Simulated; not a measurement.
# Br2Cu2, a composed functional +U: a self-consistent calculation at fixed positions

Program: an electronic-structure code (development build), plane waves with its own PAW datasets. The cell is a crystal's, with a point defect. It was generated, and needn't be a real material.

## Input

Lengths are in Å, energies in eV and positions fractional. Keys for the starting density, mixing and convergence are left out.

```yaml
crystal:
  lattice:
    - [-2.84017, -0.049522, 2.827338]
    - [2.85221, -0.082814, 2.839377]
    - [-0.033292, 5.950712, -0.132336]
  atoms:
    - { symbol: Br, position: [0.994021, 0.975519, 0.018211] }
    - { symbol: Cu, position: [0.508175, 0.494714, 0.499302] }
    - { symbol: Cu, position: [0.944253, 0.515716, 0.256577] }
    - { symbol: Br, position: [0.480968, 0.023338, 0.755877] }
kpoints:
  mp_grid: { grid: [5, 5, 3], shift: [0.5, 0.0, 0.0] }
magnetization:
  spin_polarized: false
scf:
  occupations: { method: fermi_dirac, width: 0.0191 }
  lower_state_search: "off"
hamiltonian:
  pseudopotentials: { kind: paw }
  xc: { exchange: pbe, correlation: none }
  hubbard:
    projectors: all-electron-ortho-atomic
    sites: [{ species: Cu, l: d, u_eff: 4.65 }]
basis:
  ecutwfc: 420
```

## Result

- Free energy: -18644.3794 eV per cell, -4661.0948 eV per atom (its zero depends on the PAW datasets)
- Energy extrapolated to zero smearing: -18644.3786 eV per cell
- Valence electrons: 52
- k-points at the start of the run: 38
- Spin: not polarised

Electrons near each atom are the smooth valence density's integral over a sphere (radii in Å: Br 1.40, Cu 1.40). The spheres may overlap, only waves up to 11 Å⁻¹ are summed, and the values aren't ionic charges.

| Atom | Electrons |
|---|---|
| Br 1 | 6.16 |
| Cu 2 | 18.30 |
| Cu 3 | 18.37 |
| Br 4 | 6.17 |

Eigenvalues of the Hubbard occupation matrices (for one spin):

- Cu 2 3d: 0.98 0.99 1.00 1.00 1.00
- Cu 3 3d: 0.97 0.99 0.99 1.00 1.00

Long-wave Fourier components of the smooth valence density, as its integral over the cell times exp(-iG·r), in electrons:

| h k l | d, Å | Re | Im |
|---|---|---|---|
| 0 0 1 | 5.946 | -12.6 | -12.8 |
| 0 1 0 | 4.022 | -23.9 | 1.09 |
| 1 0 0 | 4.007 | -0.95 | 6.05 |
| 0 1 -1 | 3.396 | 17.3 | -17.3 |
| 1 0 -1 | 3.361 | 12.2 | 17.1 |
| 1 0 1 | 3.286 | 23.3 | -18.7 |
| 0 1 1 | 3.271 | 21.0 | 18.9 |
| 0 0 2 | 2.973 | -0.04 | 0.83 |
| 1 -1 0 | 2.846 | 1.44 | -8.40 |
| 1 1 0 | 2.831 | 0.40 | -3.25 |
| 1 1 -1 | 2.603 | -7.70 | -10.0 |
| 1 -1 1 | 2.579 | -16.5 | 11.1 |
| 1 -1 -1 | 2.556 | -5.68 | -8.78 |
| 1 1 1 | 2.512 | -14.4 | 11.5 |

This state isn't known to be the ground state.
